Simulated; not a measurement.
# Ge2Si4, r2SCAN with spin-orbit coupling: a self-consistent calculation at fixed positions

Program: an electronic-structure code (development build), plane waves with its own PAW datasets. The cell is a known structure type with other elements put in, at an estimated volume. It was generated, and needn't be a real material.

## Input

Lengths are in Å, energies in eV and positions fractional. Keys for the starting density, mixing and convergence are left out.

```yaml
crystal:
  lattice:
    - [5.083625, 0.0, 0.0]
    - [0.0, 5.083625, 0.0]
    - [0.0, 0.0, 3.309918]
  atoms:
    - { symbol: Ge, position: [0.0, 0.0, 0.0] }
    - { symbol: Ge, position: [0.5, 0.5, 0.5] }
    - { symbol: Si, position: [0.3063, 0.3063, 0.0] }
    - { symbol: Si, position: [0.1937, 0.8063, 0.5] }
    - { symbol: Si, position: [0.6937, 0.6937, 0.0] }
    - { symbol: Si, position: [0.8063, 0.1937, 0.5] }
kpoints:
  mp_grid: { grid: [4, 4, 5], shift: [0.0, 0.0, 0.0] }
magnetization:
  noncollinear: true
  spin_orbit: true
scf:
  occupations: { method: fermi_dirac }
hamiltonian:
  pseudopotentials: { kind: paw_fr }
  xc: r2scan
basis:
  ecutwfc: 500
```

## Result

- Free energy: -11144.1583 eV per cell, -1857.3597 eV per atom (its zero depends on the PAW datasets)
- Energy extrapolated to zero smearing: -11144.1291 eV per cell
- Valence electrons: 44
- k-points at the start of the run: 18
- Spin: spinor wavefunctions, with every site's spin moment under 0.01 μB

Electrons near each atom are the smooth valence density's integral over a sphere (radii in Å: Ge 1.40, Si 1.40). The spheres may overlap, only waves up to 11 Å⁻¹ are summed, and the values aren't ionic charges.

| Atom | Electrons |
|---|---|
| Ge 1 | 14.47 |
| Ge 2 | 14.47 |
| Si 3 | 3.91 |
| Si 4 | 3.91 |
| Si 5 | 3.91 |
| Si 6 | 3.91 |

Long-wave Fourier components of the smooth valence density, as its integral over the cell times exp(-iG·r), in electrons:

| h k l | d, Å | Re | Im |
|---|---|---|---|
| 1 1 0 | 3.595 | 22.1 | 0.00 |
| 1 -1 0 | 3.595 | 22.1 | 0.00 |
| 0 1 1 | 2.774 | 17.5 | 0.00 |
| 0 1 -1 | 2.774 | 17.5 | 0.00 |
| 1 0 1 | 2.774 | 17.5 | 0.00 |
| 1 0 -1 | 2.774 | 17.5 | 0.00 |
| 0 2 0 | 2.542 | 15.9 | 0.00 |
| 2 0 0 | 2.542 | 15.9 | 0.00 |
| 1 1 1 | 2.435 | -1.65 | 0.00 |
| 1 1 -1 | 2.435 | -1.65 | 0.00 |
| 1 -1 1 | 2.435 | 1.65 | 0.00 |
| 1 -1 -1 | 2.435 | 1.65 | 0.00 |
| 1 2 0 | 2.273 | 0.78 | 0.00 |
| 1 -2 0 | 2.273 | -0.78 | 0.00 |

This state isn't known to be the ground state.
